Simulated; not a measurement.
# CoMn, PBE with spin-orbit coupling: a self-consistent calculation at fixed positions

Program: an electronic-structure code (development build), plane waves with its own PAW datasets. The cell is a known structure type with other elements put in, at an estimated volume, with no exact symmetry. It was generated, and needn't be a real material.

## Input

Lengths are in Å, energies in eV and positions fractional. Keys for the starting density, mixing and convergence are left out.

```yaml
crystal:
  lattice:
    - [2.86124501, -0.001415, -0.05568057]
    - [0.0044397, 2.73635075, 0.03160085]
    - [-0.19500486, 0.06260654, 2.85891445]
  atoms:
    - { symbol: Co, position: [0.008312491, 0.008482554, 0.989130278], spin: 2.4, spin_axis: [-0.10924, 0.85695, -0.5037] }
    - { symbol: Mn, position: [0.518564158, 0.488073487, 0.501096361], spin: 3.6, spin_axis: [-0.92699, -0.27075, -0.25958] }
kpoints:
  mp_grid: { grid: [6, 7, 6], shift: [0.5, 0.5, 0.5] }
magnetization:
  noncollinear: true
  spin_orbit: true
scf:
  occupations: { method: fermi_dirac, width: 0.1133 }
hamiltonian:
  pseudopotentials: { kind: paw_fr }
  xc: pbe
basis:
  ecutwfc: 420
```

## Result

The moments were held by a constraint that the input above leaves out: spin_locking {"lock_directions": true}.

- Free energy: -9024.9749 eV per cell, -4512.4874 eV per atom (its zero depends on the PAW datasets)
- Energy extrapolated to zero smearing: -9024.9197 eV per cell
- Valence electrons: 32
- k-points at the start of the run: 252
- Spin: spinor wavefunctions
- Total spin moment of the cell: about (-2.8, 0.1, -1.3) μB

Electrons near each atom are the smooth valence density's integral over a sphere (radii in Å: Co 1.39, Mn 1.40). The spheres may overlap, only waves up to 11 Å⁻¹ are summed, and the values aren't ionic charges. The spin moments are the program's own, under a smooth weight round each atom that overlaps its neighbours', so an atom can show some of a neighbour's spin and they needn't add up to the total.

| Atom | Electrons | Spin moment (x, y, z), μB |
|---|---|---|
| Co 1 | 17.09 | -0.22, 0.84, -0.55 |
| Mn 2 | 14.94 | -2.46, -0.71, -0.70 |

Long-wave Fourier components of the smooth valence density, as its integral over the cell times exp(-iG·r), in electrons:

| h k l | d, Å | Re | Im |
|---|---|---|---|
| 0 0 1 | 2.854 | 2.17 | 0.91 |
| 1 0 0 | 2.851 | 2.25 | 0.54 |
| 0 1 0 | 2.735 | 2.20 | -1.38 |
| 1 0 -1 | 2.111 | 17.7 | -2.06 |
| 0 1 1 | 2.008 | 17.0 | 0.65 |
| 1 1 0 | 1.977 | 16.7 | -1.30 |
| 1 -1 0 | 1.970 | 16.6 | -1.38 |
| 0 1 -1 | 1.942 | 16.4 | -0.54 |
| 1 0 1 | 1.934 | 16.4 | -0.73 |
| 1 -1 -1 | 1.689 | 2.03 | 0.59 |
| 1 1 -1 | 1.654 | 1.81 | -1.16 |
| 1 1 1 | 1.598 | 1.90 | 0.00 |
| 1 -1 1 | 1.561 | 1.97 | 1.59 |
| 0 0 2 | 1.427 | 11.3 | 0.84 |
